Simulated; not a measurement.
# Ca4H4Br4, PBE: a self-consistent calculation at fixed positions

Program: an electronic-structure code (development build), plane waves with its own PAW datasets. The cell is strained, with displaced atoms. It was generated, and needn't be a real material.

## Input

Lengths are in Å, energies in eV and positions fractional. Keys for the starting density, mixing and convergence are left out.

```yaml
crystal:
  lattice:
    - [7.695306, 0.138537, -0.028984]
    - [0.069269, 3.84146, -0.019945]
    - [-0.029717, -0.040898, 7.813943]
  atoms:
    - { symbol: Ca, position: [0.000603, 0.486544, 0.146133] }
    - { symbol: Ca, position: [0.500114, 0.487208, 0.150031] }
    - { symbol: Ca, position: [0.223143, 0.929147, 0.868845] }
    - { symbol: Ca, position: [0.762286, 0.954818, 0.859729] }
    - { symbol: H, position: [0.006403, 0.003654, 0.008518] }
    - { symbol: H, position: [0.496449, 0.998479, 0.002823] }
    - { symbol: H, position: [0.264215, 0.497458, 0.008156] }
    - { symbol: H, position: [0.732707, 0.515418, 0.995074] }
    - { symbol: Br, position: [0.996149, 0.473154, 0.672547] }
    - { symbol: Br, position: [0.486947, 0.473638, 0.651314] }
    - { symbol: Br, position: [0.276374, 0.023271, 0.336637] }
    - { symbol: Br, position: [0.760028, 0.975206, 0.352211] }
kpoints:
  mp_grid: { grid: [3, 5, 3], shift: [0.5, 0.5, 0.5] }
magnetization:
  spin_polarized: false
scf:
  occupations: { method: fermi_dirac }
  lower_state_search: "off"
hamiltonian:
  pseudopotentials: { kind: paw }
  xc: pbe
basis:
  ecutwfc: 420
```

## Result

- Free energy: -18478.3274 eV per cell, -1539.8606 eV per atom (its zero depends on the PAW datasets)
- Energy extrapolated to zero smearing: -18478.3274 eV per cell
- Valence electrons: 72
- k-points at the start of the run: 23
- Spin: not polarised

Electrons near each atom are the smooth valence density's integral over a sphere (radii in Å: Ca 1.40, H 0.66, Br 1.40). The spheres may overlap, only waves up to 11 Å⁻¹ are summed, and the values aren't ionic charges.

| Atom | Electrons |
|---|---|
| Ca 1 | 8.44 |
| Ca 2 | 8.49 |
| Ca 3 | 8.52 |
| Ca 4 | 8.47 |
| H 5 | 0.73 |
| H 6 | 0.68 |
| H 7 | 0.71 |
| H 8 | 0.70 |
| Br 9 | 6.12 |
| Br 10 | 6.07 |
| Br 11 | 6.10 |
| Br 12 | 6.08 |

Long-wave Fourier components of the smooth valence density, as its integral over the cell times exp(-iG·r), in electrons:

| h k l | d, Å | Re | Im |
|---|---|---|---|
| 0 0 1 | 7.814 | 12.8 | -0.70 |
| 1 0 0 | 7.691 | 1.23 | -0.29 |
| 1 0 -1 | 5.501 | 2.59 | -3.03 |
| 1 0 1 | 5.461 | 1.67 | 1.73 |
| 0 0 2 | 3.907 | -8.89 | 0.54 |
| 2 0 0 | 3.846 | 0.68 | 1.45 |
| 0 1 0 | 3.839 | -0.85 | 2.40 |
| 1 0 -2 | 3.494 | -0.02 | -1.67 |
| 1 1 0 | 3.486 | 0.93 | 1.27 |
| 1 0 2 | 3.473 | -1.37 | 1.51 |
| 2 0 -1 | 3.460 | -1.78 | 4.83 |
| 0 1 -1 | 3.460 | 3.08 | -3.54 |
| 2 0 1 | 3.441 | 1.22 | -9.24 |
| 0 1 1 | 3.432 | -3.16 | 9.48 |

This state isn't known to be the ground state.
